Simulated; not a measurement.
# O2NaFe, a composed functional: a self-consistent calculation at fixed positions

Program: an electronic-structure code (development build), plane waves with its own PAW datasets. The cell is a known structure type with other elements put in, at an estimated volume. It was generated, and needn't be a real material.

## Input

Lengths are in Å, energies in eV and positions fractional. Keys for the starting density, mixing and convergence are left out.

```yaml
crystal:
  lattice:
    - [2.74570483, 0.0, 0.0]
    - [1.37249215, 5.24173729, 0.0]
    - [1.371373, -0.03354207, 3.17419627]
  atoms:
    - { symbol: O, position: [0.425, 0.23, 0.92], spin: 0.0 }
    - { symbol: O, position: [0.575, 0.77, 0.08], spin: 0.0 }
    - { symbol: Na, position: [0.0, 0.5, 0.5], spin: 0.0 }
    - { symbol: Fe, position: [0.0, 0.0, 0.0], spin: 4.0 }
kpoints:
  mp_grid: { grid: [4, 2, 3], shift: [0, 0, 0] }
magnetization:
  spin_polarized: true
scf:
  occupations: { method: fermi_dirac, width: 0.0212 }
hamiltonian:
  pseudopotentials: { kind: paw }
  xc: { preset: r2scan0, exx: 0.18 }
basis:
  ecutwfc: 500
```

## Result

The hybrid ran on the mesh above. Its free energy and density were then corrected to a 7×4×6 mesh, by adding the change that an r2SCAN run showed between the two meshes.

- Free energy: -7110.8154 eV per cell, -1777.7038 eV per atom (its zero depends on the PAW datasets)
- Valence electrons: 37
- k-points at the start of the run: 14
- Spin: collinear
- Total spin moment of the cell: about 3.0 μB

Electrons near each atom are the smooth valence density's integral over a sphere (radii in Å: O 0.95, Na 1.40, Fe 1.40). The spheres may overlap, only waves up to 11 Å⁻¹ are summed, and the values aren't ionic charges. The spin moments are the program's own, from other spheres that don't overlap.

| Atom | Electrons | Spin moment, μB |
|---|---|---|
| O 1 | 5.78 | 0.06 |
| O 2 | 5.78 | 0.06 |
| Na 3 | 8.49 | 0.00 |
| Fe 4 | 16.66 | 2.58 |

Long-wave Fourier components of the smooth valence density, as the integral over the cell of the density times exp(-iG·r), in electrons:

| h k l | d, Å | Re | Im |
|---|---|---|---|
| 0 1 0 | 5.241 | 7.38 | 0.00 |
| 0 0 1 | 3.174 | 12.9 | 0.00 |
| 0 1 -1 | 2.728 | 13.8 | 0.00 |
| 0 1 1 | 2.703 | 21.8 | 0.00 |
| 0 2 0 | 2.621 | 8.73 | 0.00 |
| 1 1 0 | 2.453 | -0.53 | 0.00 |
| 1 0 1 | 2.452 | -0.53 | 0.00 |
| 1 0 0 | 2.448 | 9.11 | 0.00 |
| 1 1 1 | 2.447 | 9.11 | 0.00 |
| 1 2 0 | 2.048 | 18.9 | 0.00 |
| 1 -1 1 | 2.048 | 18.9 | 0.00 |
| 1 -1 0 | 2.040 | 5.27 | 0.00 |
| 1 2 1 | 2.040 | 5.27 | 0.00 |
| 0 2 -1 | 2.031 | -2.84 | 0.00 |

This state isn't known to be the ground state. The atoms' spin moments are those before the correction to the finer mesh. A hybrid can settle in a wrong state on a partly filled d or f shell, so these values are doubtful.
